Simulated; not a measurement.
# Ba2Gd4Co2O10, PBE: a self-consistent calculation at fixed positions

Program: an electronic-structure code (development build), plane waves with its own PAW datasets. The cell is a slab in vacuum. It was generated, and needn't be a real material.

## Input

Lengths are in Å, energies in eV and positions fractional. Keys for the starting density, mixing and convergence are left out.

```yaml
crystal:
  lattice:
    - [5.965296, 0.0, 0.0]
    - [0.047033, 3.92817, 0.0]
    - [0.0, 0.0, 23.195038]
  atoms:
    - { symbol: Ba, position: [0.444106, 0.442955, 0.214158] }
    - { symbol: Ba, position: [0.005668, 0.972631, 0.487502] }
    - { symbol: Gd, position: [0.961539, 0.436467, 0.113384] }
    - { symbol: Gd, position: [0.45125, 0.963477, 0.373806] }
    - { symbol: Gd, position: [0.424473, 0.955832, 0.064964] }
    - { symbol: Gd, position: [0.95613, 0.444403, 0.334585] }
    - { symbol: Co, position: [0.94333, 0.948573, 0.223612] }
    - { symbol: Co, position: [0.445467, 0.452137, 0.482818] }
    - { symbol: O, position: [0.959582, 0.397569, 0.213003] }
    - { symbol: O, position: [0.465959, 0.940195, 0.477687] }
    - { symbol: O, position: [0.196462, 0.419204, 0.041749] }
    - { symbol: O, position: [0.717059, 0.918704, 0.299608] }
    - { symbol: O, position: [0.710473, 0.453139, 0.040634] }
    - { symbol: O, position: [0.172459, 0.928906, 0.295993] }
    - { symbol: O, position: [0.176413, 0.922479, 0.13939] }
    - { symbol: O, position: [0.687795, 0.425358, 0.405223] }
    - { symbol: O, position: [0.676555, 0.969746, 0.140327] }
    - { symbol: O, position: [0.203892, 0.395675, 0.405694] }
kpoints:
  mp_grid: { grid: [3, 5, 1], shift: [0.0, 0.5, 0.0] }
magnetization:
  spin_polarized: false
scf:
  occupations: { method: fermi_dirac }
  lower_state_search: "off"
hamiltonian:
  pseudopotentials: { kind: paw }
  xc: pbe
basis:
  ecutwfc: 420
```

## Result

- Free energy: -65140.3082 eV per cell, -3618.9060 eV per atom (its zero depends on the PAW datasets)
- Energy extrapolated to zero smearing: -65138.6184 eV per cell
- Valence electrons: 186
- k-points at the start of the run: 8
- Spin: not polarised

Electrons near each atom are the smooth valence density's integral over a sphere (radii in Å: Ba 1.40, Gd 1.40, Co 1.39, O 0.95). The spheres may overlap, only waves up to 11 Å⁻¹ are summed, and the values aren't ionic charges.

| Atom | Electrons |
|---|---|
| Ba 1 | 7.33 |
| Ba 2 | 7.34 |
| Gd 3 | 15.93 |
| Gd 4 | 15.84 |
| Gd 5 | 15.76 |
| Gd 6 | 15.87 |
| Co 7 | 16.71 |
| Co 8 | 16.51 |
| O 9 | 5.67 |
| O 10 | 5.60 |
| O 11 | 5.55 |
| O 12 | 5.56 |
| O 13 | 5.45 |
| O 14 | 5.56 |
| O 15 | 5.59 |
| O 16 | 5.57 |
| O 17 | 5.54 |
| O 18 | 5.61 |

Long-wave Fourier components of the smooth valence density, as its integral over the cell times exp(-iG·r), in electrons:

| h k l | d, Å | Re | Im |
|---|---|---|---|
| 0 0 1 | 23.195 | -12.0 | -113 |
| 0 0 2 | 11.598 | 10.2 | -2.39 |
| 0 0 3 | 7.732 | -10.6 | -43.0 |
| 1 0 0 | 5.965 | 2.98 | -5.55 |
| 0 0 4 | 5.799 | -1.59 | -9.52 |
| 1 0 1 | 5.777 | 21.3 | -14.1 |
| 1 0 -1 | 5.777 | 13.4 | 24.1 |
| 1 0 2 | 5.304 | -37.7 | -30.6 |
| 1 0 -2 | 5.304 | -41.6 | -2.89 |
| 1 0 3 | 4.723 | -12.7 | 28.6 |
| 1 0 -3 | 4.723 | 11.8 | -25.3 |
| 0 0 5 | 4.639 | -17.7 | -15.0 |
| 1 0 4 | 4.158 | -6.83 | -5.11 |
| 1 0 -4 | 4.158 | -3.83 | 0.17 |

This state isn't known to be the ground state.
